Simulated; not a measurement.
# MnCoSn, PBE: a self-consistent calculation at fixed positions

Program: an electronic-structure code (development build), plane waves with its own PAW datasets. The cell is a known structure type with other elements put in, at an estimated volume, with no exact symmetry. It was generated, and needn't be a real material.

## Input

Lengths are in Å, energies in eV and positions fractional. Keys for the starting density, mixing and convergence are left out.

```yaml
crystal:
  lattice:
    - [2.78753091, 0.12020662, -0.07227533]
    - [-1.41202714, 2.36222472, 0.06862074]
    - [0.13244666, 0.3032108, 7.15125403]
  atoms:
    - { symbol: Mn, position: [0.974947497, 0.988311545, 0.001271533], spin: 2.92, spin_axis: [-0.77732, -0.35612, -0.51861] }
    - { symbol: Co, position: [0.332240108, 0.68413317, 0.336175404], spin: 1.95, spin_axis: [-0.62515, 0.34493, 0.70015] }
    - { symbol: Sn, position: [0.650320835, 0.341885024, 0.682588374] }
kpoints:
  mp_grid: { grid: [7, 7, 3], shift: [0.0, 0.5, 0.0] }
magnetization:
  noncollinear: true
  spin_orbit: false
scf:
  occupations: { method: fermi_dirac }
hamiltonian:
  pseudopotentials: { kind: paw }
  xc: pbe
basis:
  ecutwfc: 420
```

## Result

The moments were held by a constraint that the input above leaves out: spin_locking {"lock_directions": true}.

- Free energy: -15046.9567 eV per cell, -5015.6522 eV per atom (its zero depends on the PAW datasets)
- Energy extrapolated to zero smearing: -15046.8917 eV per cell
- Valence electrons: 46
- k-points at the start of the run: 74
- Spin: spinor wavefunctions
- Total spin moment of the cell: about (-3.5, -0.6, -0.5) μB

Electrons near each atom are the smooth valence density's integral over a sphere (radii in Å: Mn 1.40, Co 1.39, Sn 1.40). The spheres may overlap, only waves up to 11 Å⁻¹ are summed, and the values aren't ionic charges. The spin moments are the program's own, under a smooth weight round each atom that overlaps its neighbours', so an atom can show some of a neighbour's spin and they needn't add up to the total.

| Atom | Electrons | Spin moment (x, y, z), μB |
|---|---|---|
| Mn 1 | 14.30 | -2.31, -1.06, -1.54 |
| Co 2 | 16.23 | -1.03, 0.56, 1.15 |
| Sn 3 | 12.63 | 0.01, 0.01, 0.01 |

Long-wave Fourier components of the smooth valence density, as its integral over the cell times exp(-iG·r), in electrons:

| h k l | d, Å | Re | Im |
|---|---|---|---|
| 0 0 1 | 7.148 | 0.56 | -2.48 |
| 0 0 2 | 3.574 | -1.12 | 4.88 |
| 1 0 0 | 2.454 | -0.54 | -2.84 |
| 0 1 0 | 2.417 | 0.84 | 5.22 |
| 0 0 3 | 2.382 | 25.9 | -2.66 |
| 1 -1 0 | 2.380 | -0.09 | 3.45 |
| 1 0 1 | 2.337 | 0.11 | 5.18 |
| 0 1 1 | 2.330 | 25.5 | -1.75 |
| 1 0 -1 | 2.306 | 25.2 | 2.91 |
| 1 -1 -1 | 2.281 | 0.08 | -4.65 |
| 0 1 -1 | 2.252 | -0.98 | -2.78 |
| 1 -1 1 | 2.235 | 24.6 | 2.01 |
| 0 1 2 | 2.056 | 0.19 | -1.98 |
| 1 0 2 | 2.044 | 22.6 | 0.28 |
